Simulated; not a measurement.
# PbTiO3, PBE: a self-consistent calculation at fixed positions

Program: an electronic-structure code (development build), plane waves with its own PAW datasets. The cell is strained, with displaced atoms. It was generated, and needn't be a real material.

## Input

Lengths are in Å, energies in eV and positions fractional. Keys for the starting density, mixing and convergence are left out.

```yaml
crystal:
  lattice:
    - [3.89345, 0.008643, -0.042575]
    - [0.008643, 4.115429, 0.017441]
    - [-0.042575, 0.017441, 3.891415]
  atoms:
    - { symbol: Pb, position: [0.020053, 0.994274, 0.954232] }
    - { symbol: Ti, position: [0.488883, 0.491335, 0.476959] }
    - { symbol: O, position: [0.030642, 0.536061, 0.50283] }
    - { symbol: O, position: [0.47092, 0.014927, 0.479] }
    - { symbol: O, position: [0.519557, 0.46155, 0.973235] }
kpoints:
  mp_grid: { grid: [5, 5, 5], shift: [0.0, 0.5, 0.5] }
magnetization:
  spin_polarized: false
scf:
  occupations: { method: fermi_dirac }
  lower_state_search: "off"
hamiltonian:
  pseudopotentials: { kind: paw }
  xc: pbe
basis:
  ecutwfc: 420
```

## Result

- Free energy: -16112.0666 eV per cell, -3222.4133 eV per atom (its zero depends on the PAW datasets)
- Energy extrapolated to zero smearing: -16112.0666 eV per cell
- Valence electrons: 44
- k-points at the start of the run: 63
- Spin: not polarised

Electrons near each atom are the smooth valence density's integral over a sphere (radii in Å: Pb 1.40, Ti 1.40, O 0.95). The spheres may overlap, only waves up to 11 Å⁻¹ are summed, and the values aren't ionic charges.

| Atom | Electrons |
|---|---|
| Pb 1 | 11.80 |
| Ti 2 | 11.98 |
| O 3 | 5.73 |
| O 4 | 5.66 |
| O 5 | 5.70 |

Long-wave Fourier components of the smooth valence density, as the integral over the cell of the density times exp(-iG·r), in electrons:

| h k l | d, Å | Re | Im |
|---|---|---|---|
| 0 1 0 | 4.115 | -4.09 | -0.71 |
| 1 0 0 | 3.893 | -4.40 | -3.05 |
| 0 0 1 | 3.891 | -4.66 | 1.66 |
| 0 1 1 | 2.840 | 9.26 | 0.64 |
| 1 1 0 | 2.834 | 9.81 | 2.17 |
| 1 -1 0 | 2.822 | 9.26 | -3.87 |
| 0 1 -1 | 2.815 | 9.23 | -2.57 |
| 1 0 -1 | 2.783 | 8.98 | -1.01 |
| 1 0 1 | 2.722 | 8.76 | 4.51 |
| 1 -1 -1 | 2.308 | 9.60 | -2.76 |
| 1 1 -1 | 2.302 | 9.91 | -3.65 |
| 1 1 1 | 2.280 | 9.98 | -0.20 |
| 1 -1 1 | 2.261 | 10.0 | 0.54 |
| 0 2 0 | 2.058 | 18.2 | 0.35 |

This state isn't known to be the ground state.
